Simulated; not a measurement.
# Sn2As4Zn2, a composed functional: a self-consistent calculation at fixed positions

Program: an electronic-structure code (development build), plane waves with its own PAW datasets. The cell is strained, with displaced atoms. It was generated, and needn't be a real material.

## Input

Lengths are in Å, energies in eV and positions fractional. Keys for the starting density, mixing and convergence are left out.

```yaml
crystal:
  lattice:
    - [0.145679, 5.664605, 0.053217]
    - [5.945875, 0.145679, 0.103369]
    - [2.942409, 2.851925, -5.773334]
  atoms:
    - { symbol: Sn, position: [0.520499, 0.480695, 0.985938] }
    - { symbol: Sn, position: [0.206063, 0.787562, 0.502028] }
    - { symbol: As, position: [0.331526, 0.324254, 0.779096] }
    - { symbol: As, position: [0.640153, 0.140967, 0.251352] }
    - { symbol: As, position: [0.901711, 0.922317, 0.724899] }
    - { symbol: As, position: [0.15682, 0.642715, 0.220873] }
    - { symbol: Zn, position: [0.975782, 0.015092, 0.984039] }
    - { symbol: Zn, position: [0.780067, 0.253429, 0.515331] }
kpoints:
  mp_grid: { grid: [3, 2, 2], shift: [0, 0, 0] }
magnetization:
  spin_polarized: false
scf:
  occupations: { method: fermi_dirac, width: 0.0109 }
hamiltonian:
  pseudopotentials: { kind: paw }
  xc: { exchange: pbesol, correlation: pbesol, exx: { coeff: 0.449 } }
basis:
  ecutwfc: 420
```

## Result

The hybrid ran on the mesh above. Its free energy and density were then corrected to a 4×4×3 mesh, by adding the change that a PBEsol run showed between the two meshes.

- Free energy: -37936.4490 eV per cell, -4742.0561 eV per atom (its zero depends on the PAW datasets)
- Valence electrons: 112
- k-points at the start of the run: 8
- Spin: not polarised

Electrons near each atom are the smooth valence density's integral over a sphere (radii in Å: Sn 1.40, As 1.40, Zn 1.40). The spheres may overlap, only waves up to 11 Å⁻¹ are summed, and the values aren't ionic charges.

| Atom | Electrons |
|---|---|
| Sn 1 | 12.36 |
| Sn 2 | 12.44 |
| As 3 | 14.12 |
| As 4 | 14.24 |
| As 5 | 14.62 |
| As 6 | 14.19 |
| Zn 7 | 11.54 |
| Zn 8 | 11.37 |

Long-wave Fourier components of the smooth valence density, as its integral over the cell times exp(-iG·r), in electrons:

| h k l | d, Å | Re | Im |
|---|---|---|---|
| 0 0 1 | 5.848 | 2.60 | 3.02 |
| 0 1 0 | 5.369 | 7.35 | -7.25 |
| 0 1 1 | 5.223 | -1.17 | 1.40 |
| 1 0 0 | 5.129 | 7.25 | -2.15 |
| 1 0 1 | 5.060 | -5.19 | 3.92 |
| 1 1 1 | 4.202 | 1.47 | -0.08 |
| 1 -1 0 | 3.998 | 0.73 | -1.36 |
| 1 1 0 | 3.474 | 40.5 | 39.4 |
| 1 1 2 | 3.354 | 33.6 | -42.3 |
| 1 -1 1 | 3.318 | 31.7 | 45.7 |
| 0 1 -1 | 3.312 | -10.6 | -7.05 |
| 1 -1 -1 | 3.284 | 31.7 | -40.1 |
| 1 0 -1 | 3.237 | -6.56 | -6.92 |
| 0 1 2 | 3.209 | 3.91 | 0.40 |

This state isn't known to be the ground state.
